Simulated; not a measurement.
# CH4, r2SCAN: a self-consistent calculation at fixed positions

Program: an electronic-structure code (development build), plane waves with its own PAW datasets. The system is an isolated atom, molecule or cluster in a periodic box.

## Input

Lengths are in Å, energies in eV and positions fractional. Keys for the starting density, mixing and convergence are left out.

```yaml
crystal:
  lattice:
    - [8.787118, 0.0, 0.0]
    - [0.0, 8.79986, 0.0]
    - [0.0, 0.0, 8.827198]
  atoms:
    - { symbol: C, position: [0.480098678, 0.477024608, 0.527666705] }
    - { symbol: H, position: [0.40714251, 0.406552975, 0.594706114] }
    - { symbol: H, position: [0.454231801, 0.593447025, 0.514791894] }
    - { symbol: H, position: [0.461626459, 0.42568877, 0.405293886] }
    - { symbol: H, position: [0.59285749, 0.456498595, 0.553682207] }
kpoints:
  mp_grid: { grid: [1, 1, 1], shift: [0.0, 0.0, 0.0] }
magnetization:
  spin_polarized: false
scf:
  occupations: { method: gaussian, width: 0.0415 }
  lower_state_search: "off"
hamiltonian:
  pseudopotentials: { kind: paw }
  xc: r2scan
total_charge: 1
basis:
  ecutwfc: 500
```

## Result

- Free energy: -304.7610 eV per cell, -60.9522 eV per atom (its zero depends on the PAW datasets)
- Energy extrapolated to zero smearing: -304.7493 eV per cell
- Valence electrons: 7
- k-points at the start of the run: 1
- Spin: not polarised

Electrons near each atom are the smooth valence density's integral over a sphere (radii in Å: C 1.06, H 0.66). The spheres may overlap, only waves up to 11 Å⁻¹ are summed, and the values aren't ionic charges.

| Atom | Electrons |
|---|---|
| C 1 | 4.43 |
| H 2 | 0.82 |
| H 3 | 0.86 |
| H 4 | 0.58 |
| H 5 | 0.93 |

Long-wave Fourier components of the smooth valence density, as its integral over the cell times exp(-iG·r), in electrons:

| h k l | d, Å | Re | Im |
|---|---|---|---|
| 0 0 1 | 8.827 | -6.36 | 1.02 |
| 0 1 0 | 8.800 | -6.28 | -1.03 |
| 1 0 0 | 8.787 | -6.32 | -0.80 |
| 0 1 1 | 6.232 | 5.93 | -0.05 |
| 0 1 -1 | 6.232 | 5.50 | 1.78 |
| 1 0 1 | 6.228 | 5.82 | -0.19 |
| 1 0 -1 | 6.228 | 5.68 | 1.58 |
| 1 1 0 | 6.218 | 5.55 | 1.55 |
| 1 -1 0 | 6.218 | 5.81 | -0.23 |
| 1 1 1 | 5.083 | -5.30 | -0.58 |
| 1 1 -1 | 5.083 | -4.87 | -2.07 |
| 1 -1 1 | 5.083 | -5.14 | 1.00 |
| 1 -1 -1 | 5.083 | -5.39 | -0.67 |
| 0 0 2 | 4.414 | 4.75 | -1.70 |

This state isn't known to be the ground state.
